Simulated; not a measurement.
# Si4O8, a composed functional: a self-consistent calculation at fixed positions

Program: an electronic-structure code (development build), plane waves with its own PAW datasets. The cell matches entry 8104536 of the Crystallography Open Database, at 1.000 times its volume per atom.

## Input

Lengths are in Å, energies in eV and positions fractional. Keys for the starting density, mixing and convergence are left out.

```yaml
crystal:
  lattice:
    - [4.3786083, 2.51234903, 0.0]
    - [4.3786083, -2.51234903, 0.0]
    - [0.0, 0.0, -8.21414115]
  atoms:
    - { symbol: Si, position: [0.7151, 0.6211, 0.8121] }
    - { symbol: Si, position: [0.2849, 0.3789, 0.3121] }
    - { symbol: Si, position: [0.6211, 0.7151, 0.1879] }
    - { symbol: Si, position: [0.3789, 0.2849, 0.6879] }
    - { symbol: O, position: [0.3315, 0.3315, 0.5] }
    - { symbol: O, position: [0.6685, 0.6685, 0.0] }
    - { symbol: O, position: [0.5714, 0.4286, 0.75] }
    - { symbol: O, position: [0.4286, 0.5714, 0.25] }
    - { symbol: O, position: [0.5711, 0.9359, 0.7208] }
    - { symbol: O, position: [0.4289, 0.0641, 0.2208] }
    - { symbol: O, position: [0.9359, 0.5711, 0.2792] }
    - { symbol: O, position: [0.0641, 0.4289, 0.7792] }
kpoints:
  mp_grid: { grid: [4, 4, 3], shift: [0.0, 0.0, 0.5] }
magnetization:
  spin_polarized: false
scf:
  occupations: { method: cold, width: 0.0267 }
  lower_state_search: "off"
hamiltonian:
  pseudopotentials: { kind: paw }
  xc: { exchange: rpbe, correlation: pbe }
basis:
  ecutwfc: 420
```

## Result

- Free energy: -7121.2455 eV per cell, -593.4371 eV per atom (its zero depends on the PAW datasets)
- Energy extrapolated to zero smearing: -7121.2455 eV per cell
- Valence electrons: 64
- k-points at the start of the run: 14
- Spin: not polarised

Electrons near each atom are the smooth valence density's integral over a sphere (radii in Å: Si 1.40, O 0.95). The spheres may overlap, only waves up to 11 Å⁻¹ are summed, and the values aren't ionic charges.

| Atom | Electrons |
|---|---|
| Si 1 | 8.47 |
| Si 2 | 8.47 |
| Si 3 | 8.47 |
| Si 4 | 8.47 |
| O 5 | 6.09 |
| O 6 | 6.09 |
| O 7 | 6.09 |
| O 8 | 6.09 |
| O 9 | 6.10 |
| O 10 | 6.10 |
| O 11 | 6.10 |
| O 12 | 6.10 |

Long-wave Fourier components of the smooth valence density, as its integral over the cell times exp(-iG·r), in electrons:

| h k l | d, Å | Re | Im |
|---|---|---|---|
| 1 1 0 | 4.379 | -20.2 | 0.00 |
| 0 1 0 | 4.358 | -18.3 | 0.00 |
| 1 0 0 | 4.358 | -18.3 | 0.00 |
| 0 0 2 | 4.107 | -24.6 | 0.00 |
| 1 1 1 | 3.864 | 0.00 | -11.0 |
| 1 1 -1 | 3.864 | 0.00 | -11.0 |
| 0 1 1 | 3.850 | 5.72 | 9.38 |
| 0 1 -1 | 3.850 | -5.72 | 9.38 |
| 1 0 1 | 3.850 | -5.72 | 9.38 |
| 1 0 -1 | 3.850 | 5.72 | 9.38 |
| 1 1 2 | 2.995 | 4.43 | 0.00 |
| 1 1 -2 | 2.995 | 4.43 | 0.00 |
| 0 1 2 | 2.989 | 4.75 | -6.61 |
| 0 1 -2 | 2.989 | 4.75 | 6.61 |

This state isn't known to be the ground state.
